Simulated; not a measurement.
# Cd2Rh4O8, a composed functional: a self-consistent calculation at fixed positions

Program: an electronic-structure code (development build), plane waves with its own PAW datasets. The cell is strained, with displaced atoms. It was generated, and needn't be a real material.

## Input

Lengths are in Å, energies in eV and positions fractional. Keys for the starting density, mixing and convergence are left out.

```yaml
crystal:
  lattice:
    - [0.030007, 4.340374, 4.32959]
    - [4.495709, -0.089172, 4.448769]
    - [4.331139, 4.294982, 0.075399]
  atoms:
    - { symbol: Cd, position: [0.015456, 0.006339, 0.998004] }
    - { symbol: Cd, position: [0.25452, 0.24081, 0.266967] }
    - { symbol: Rh, position: [0.626154, 0.645932, 0.599995] }
    - { symbol: Rh, position: [0.103245, 0.584247, 0.650978] }
    - { symbol: Rh, position: [0.598261, 0.627649, 0.155986] }
    - { symbol: Rh, position: [0.634142, 0.113288, 0.635947] }
    - { symbol: O, position: [0.374443, 0.383727, 0.368129] }
    - { symbol: O, position: [0.419858, 0.869461, 0.842677] }
    - { symbol: O, position: [0.393243, 0.390909, 0.837745] }
    - { symbol: O, position: [0.903894, 0.390492, 0.86096] }
    - { symbol: O, position: [0.836953, 0.371799, 0.391903] }
    - { symbol: O, position: [0.899578, 0.834161, 0.851335] }
    - { symbol: O, position: [0.339733, 0.868849, 0.394944] }
    - { symbol: O, position: [0.815405, 0.84162, 0.463511] }
kpoints:
  mp_grid: { grid: [4, 4, 4], shift: [0.0, 0.0, 0.5] }
magnetization:
  spin_polarized: false
scf:
  occupations: { method: fermi_dirac }
  lower_state_search: "off"
hamiltonian:
  pseudopotentials: { kind: paw }
  xc: { exchange: slater, correlation: lda }
basis:
  ecutwfc: 420
```

## Result

- Free energy: -45778.6159 eV per cell, -3269.9011 eV per atom (its zero depends on the PAW datasets)
- Energy extrapolated to zero smearing: -45778.5580 eV per cell
- Valence electrons: 156
- k-points at the start of the run: 32
- Spin: not polarised

Electrons near each atom are the smooth valence density's integral over a sphere (radii in Å: Cd 1.40, Rh 1.40, O 0.95). The spheres may overlap, only waves up to 11 Å⁻¹ are summed, and the values aren't ionic charges.

| Atom | Electrons |
|---|---|
| Cd 1 | 19.01 |
| Cd 2 | 19.51 |
| Rh 3 | 16.93 |
| Rh 4 | 17.07 |
| Rh 5 | 16.29 |
| Rh 6 | 16.52 |
| O 7 | 5.70 |
| O 8 | 5.66 |
| O 9 | 5.60 |
| O 10 | 5.81 |
| O 11 | 5.64 |
| O 12 | 5.58 |
| O 13 | 5.62 |
| O 14 | 5.83 |

Long-wave Fourier components of the smooth valence density, as its integral over the cell times exp(-iG·r), in electrons:

| h k l | d, Å | Re | Im |
|---|---|---|---|
| 0 1 0 | 5.189 | -5.10 | 4.39 |
| 1 1 1 | 5.051 | -3.27 | -8.95 |
| 1 0 0 | 5.005 | -5.05 | 2.97 |
| 0 0 1 | 4.937 | -10.6 | 7.57 |
| 0 1 1 | 4.394 | -0.04 | -0.03 |
| 1 0 1 | 4.361 | 0.83 | 1.19 |
| 1 1 0 | 4.348 | -7.28 | -3.74 |
| 1 2 1 | 3.161 | 26.9 | 2.99 |
| 1 -1 0 | 3.143 | 27.5 | 3.26 |
| 0 1 -1 | 3.093 | 27.5 | -2.31 |
| 2 1 1 | 3.065 | 27.0 | -7.68 |
| 1 1 2 | 3.049 | 28.1 | -4.19 |
| 1 0 -1 | 3.024 | 30.0 | -11.6 |
| 0 2 1 | 2.703 | 19.5 | 24.9 |

This state isn't known to be the ground state.
